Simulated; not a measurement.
# Hg2Cd4Se8, r2SCAN: a self-consistent calculation at fixed positions

Program: an electronic-structure code (development build), plane waves with its own PAW datasets. The cell is a known structure type with other elements put in, at an estimated volume. It was generated, and needn't be a real material.

## Input

Lengths are in Å, energies in eV and positions fractional. Keys for the starting density, mixing and convergence are left out.

```yaml
crystal:
  lattice:
    - [0.0, 4.147219, 0.0]
    - [7.237203, -2.073609, 0.0]
    - [-0.46882, 2.073609, -12.586043]
  atoms:
    - { symbol: Hg, position: [0.0, 0.0, 0.0] }
    - { symbol: Hg, position: [0.0, 0.5, 0.5] }
    - { symbol: Cd, position: [0.226, 0.0841, 0.6321] }
    - { symbol: Cd, position: [0.774, 0.9159, 0.3679] }
    - { symbol: Cd, position: [0.3499, 0.5619, 0.8621] }
    - { symbol: Cd, position: [0.6501, 0.4381, 0.1379] }
    - { symbol: Se, position: [0.6859, 0.307, 0.9352] }
    - { symbol: Se, position: [0.3141, 0.693, 0.0648] }
    - { symbol: Se, position: [0.9991, 0.8281, 0.8299] }
    - { symbol: Se, position: [0.0009, 0.1719, 0.1701] }
    - { symbol: Se, position: [0.6244, 0.8208, 0.572] }
    - { symbol: Se, position: [0.3756, 0.1792, 0.428] }
    - { symbol: Se, position: [0.8432, 0.3621, 0.6757] }
    - { symbol: Se, position: [0.1568, 0.6379, 0.3243] }
kpoints:
  mp_grid: { grid: [5, 3, 2], shift: [0.0, 0.5, 0.5] }
magnetization:
  spin_polarized: false
scf:
  occupations: { method: cold, width: 0.1888 }
  lower_state_search: "off"
hamiltonian:
  pseudopotentials: { kind: paw }
  xc: r2scan
basis:
  ecutwfc: 500
```

## Result

- Free energy: -104555.4968 eV per cell, -7468.2498 eV per atom (its zero depends on the PAW datasets)
- Energy extrapolated to zero smearing: -104555.4986 eV per cell
- Valence electrons: 248
- k-points at the start of the run: 15
- Spin: not polarised

Electrons near each atom are the smooth valence density's integral over a sphere (radii in Å: Hg 1.40, Cd 1.40, Se 1.40). The spheres may overlap, only waves up to 11 Å⁻¹ are summed, and the values aren't ionic charges.

| Atom | Electrons |
|---|---|
| Hg 1 | 18.65 |
| Hg 2 | 18.61 |
| Cd 3 | 18.53 |
| Cd 4 | 18.53 |
| Cd 5 | 18.52 |
| Cd 6 | 18.52 |
| Se 7 | 14.85 |
| Se 8 | 14.85 |
| Se 9 | 14.97 |
| Se 10 | 14.97 |
| Se 11 | 14.85 |
| Se 12 | 14.85 |
| Se 13 | 14.94 |
| Se 14 | 14.94 |

Long-wave Fourier components of the smooth valence density, as its integral over the cell times exp(-iG·r), in electrons:

| h k l | d, Å | Re | Im |
|---|---|---|---|
| 0 0 1 | 12.586 | 0.49 | 0.00 |
| 0 1 0 | 7.232 | -5.09 | 0.00 |
| 0 1 -1 | 6.374 | -12.2 | 0.00 |
| 0 0 2 | 6.293 | 31.5 | 0.00 |
| 0 1 1 | 6.172 | -13.0 | 0.00 |
| 0 1 -2 | 4.837 | 35.1 | 0.00 |
| 0 1 2 | 4.662 | -21.5 | 0.00 |
| 0 0 3 | 4.195 | 1.12 | 0.00 |
| 1 -1 1 | 3.944 | 27.6 | 0.00 |
| 1 0 0 | 3.944 | 27.6 | 0.00 |
| 1 0 1 | 3.931 | 3.88 | 0.00 |
| 1 -1 0 | 3.931 | 3.89 | 0.00 |
| 0 1 -3 | 3.689 | 39.4 | 0.00 |
| 0 2 0 | 3.616 | 13.6 | 0.00 |

This state isn't known to be the ground state.
